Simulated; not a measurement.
# PdLi2O2, PBE with spin-orbit coupling: a self-consistent calculation at fixed positions

Program: an electronic-structure code (development build), plane waves with its own PAW datasets. The cell matches entry 1528454 of the Crystallography Open Database, at 1.011 times its volume per atom.

## Input

Lengths are in Å, energies in eV and positions fractional. Keys for the starting density, mixing and convergence are left out.

```yaml
crystal:
  lattice:
    - [0.0, 2.985855, 0.0]
    - [3.753646, 0.0, 0.0]
    - [1.876823, 1.492927, -4.694065]
  atoms:
    - { symbol: Pd, position: [0.0, 0.0, 0.0], spin: 1, spin_axis: [0.35605, 0.28322, -0.89051] }
    - { symbol: Li, position: [0.265, 0.265, 0.47] }
    - { symbol: Li, position: [0.735, 0.735, 0.53] }
    - { symbol: O, position: [0.643, 0.143, 0.714] }
    - { symbol: O, position: [0.357, 0.857, 0.286] }
kpoints:
  mp_grid: { grid: [6, 5, 4], shift: [0.0, 0.0, 0.5] }
magnetization:
  noncollinear: true
  spin_orbit: true
scf:
  occupations: { method: fermi_dirac }
hamiltonian:
  pseudopotentials: { kind: paw_fr }
  xc: pbe
basis:
  ecutwfc: 420
```

## Result

- Free energy: -8520.6456 eV per cell, -1704.1291 eV per atom (its zero depends on the PAW datasets)
- Energy extrapolated to zero smearing: -8520.6455 eV per cell
- Valence electrons: 36
- k-points at the start of the run: 60
- Spin: spinor wavefunctions, with every site's spin moment under 0.01 μB

Electrons near each atom are the smooth valence density's integral over a sphere (radii in Å: Pd 1.40, Li 1.40, O 0.95). The spheres may overlap, only waves up to 11 Å⁻¹ are summed, and the values aren't ionic charges.

| Atom | Electrons |
|---|---|
| Pd 1 | 17.71 |
| Li 2 | 3.88 |
| Li 3 | 3.88 |
| O 4 | 5.73 |
| O 5 | 5.73 |

Long-wave Fourier components of the smooth valence density, as its integral over the cell times exp(-iG·r), in electrons:

| h k l | d, Å | Re | Im |
|---|---|---|---|
| 0 0 1 | 4.694 | 7.81 | 0.00 |
| 0 1 0 | 3.485 | 18.4 | 0.00 |
| 0 1 1 | 3.485 | 18.4 | 0.00 |
| 1 0 0 | 2.845 | 5.45 | 0.00 |
| 1 0 1 | 2.845 | 5.45 | 0.00 |
| 0 1 2 | 2.404 | 3.44 | 0.00 |
| 0 1 -1 | 2.404 | 3.44 | 0.00 |
| 0 0 2 | 2.347 | 5.80 | 0.00 |
| 1 1 1 | 2.337 | 5.12 | 0.00 |
| 1 -1 0 | 2.337 | 5.12 | 0.00 |
| 1 0 -1 | 2.160 | 15.4 | 0.00 |
| 1 0 2 | 2.160 | 15.4 | 0.00 |
| 1 1 0 | 2.092 | 6.40 | 0.00 |
| 1 -1 -1 | 2.092 | 6.40 | 0.00 |

This state isn't known to be the ground state.
